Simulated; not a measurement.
# In2SiO7, r2SCAN: a self-consistent calculation at fixed positions

Program: an electronic-structure code (development build), plane waves with its own PAW datasets. The cell is a crystal's, with a point defect. It was generated, and needn't be a real material.

## Input

Lengths are in Å, energies in eV and positions fractional. Keys for the starting density, mixing and convergence are left out.

```yaml
crystal:
  lattice:
    - [3.213953, 4.386527, 0.073986]
    - [3.230514, -4.399281, -0.00168]
    - [0.975102, -0.042372, -4.451104]
  atoms:
    - { symbol: In, position: [0.310719, 0.679828, 0.980878] }
    - { symbol: In, position: [0.696437, 0.298758, 0.99079] }
    - { symbol: Si, position: [0.222096, 0.235753, 0.62425] }
    - { symbol: O, position: [0.988735, 0.00089, 0.49507] }
    - { symbol: O, position: [0.37468, 0.393399, 0.303109] }
    - { symbol: O, position: [0.656657, 0.609805, 0.674443] }
    - { symbol: O, position: [0.366772, 0.074505, 0.800583] }
    - { symbol: O, position: [0.908226, 0.594241, 0.250291] }
    - { symbol: O, position: [0.618496, 0.953147, 0.188601] }
    - { symbol: O, position: [0.075701, 0.377971, 0.785442] }
kpoints:
  mp_grid: { grid: [4, 4, 4], shift: [0.5, 0.5, 0.5] }
magnetization:
  spin_polarized: false
scf:
  occupations: { method: methfessel_paxton, width: 0.0146 }
  lower_state_search: "off"
hamiltonian:
  pseudopotentials: { kind: paw }
  xc: r2scan
total_charge: -1
basis:
  ecutwfc: 500
```

## Result

- Free energy: -15827.3474 eV per cell, -1582.7347 eV per atom (its zero depends on the PAW datasets)
- Energy extrapolated to zero smearing: -15827.3473 eV per cell
- Valence electrons: 73
- k-points at the start of the run: 32
- Spin: not polarised

Electrons near each atom are the smooth valence density's integral over a sphere (radii in Å: In 1.40, Si 1.40, O 0.95). The spheres may overlap, only waves up to 11 Å⁻¹ are summed, and the values aren't ionic charges.

| Atom | Electrons |
|---|---|
| In 1 | 11.52 |
| In 2 | 11.95 |
| Si 3 | 8.29 |
| O 4 | 5.54 |
| O 5 | 5.87 |
| O 6 | 5.44 |
| O 7 | 5.97 |
| O 8 | 5.45 |
| O 9 | 5.63 |
| O 10 | 6.06 |

Long-wave Fourier components of the smooth valence density, as its integral over the cell times exp(-iG·r), in electrons:

| h k l | d, Å | Re | Im |
|---|---|---|---|
| 0 1 0 | 5.125 | -8.57 | -4.41 |
| 1 0 0 | 5.125 | -6.46 | -0.88 |
| 0 0 1 | 4.461 | 13.2 | 2.49 |
| 1 -1 0 | 4.392 | -4.48 | 0.56 |
| 0 1 1 | 3.702 | -1.36 | -0.65 |
| 1 0 1 | 3.656 | -4.08 | 0.60 |
| 1 -1 -1 | 3.158 | -22.5 | 1.54 |
| 1 1 0 | 3.155 | 1.45 | -0.17 |
| 1 0 -1 | 3.134 | -14.7 | -1.10 |
| 0 1 -1 | 3.106 | -9.19 | -0.93 |
| 1 -1 1 | 3.103 | -20.9 | 2.48 |
| 1 1 1 | 2.865 | 19.6 | 0.62 |
| 1 -2 0 | 2.656 | 6.08 | -0.24 |
| 2 -1 0 | 2.656 | 10.6 | -1.15 |

This state isn't known to be the ground state.
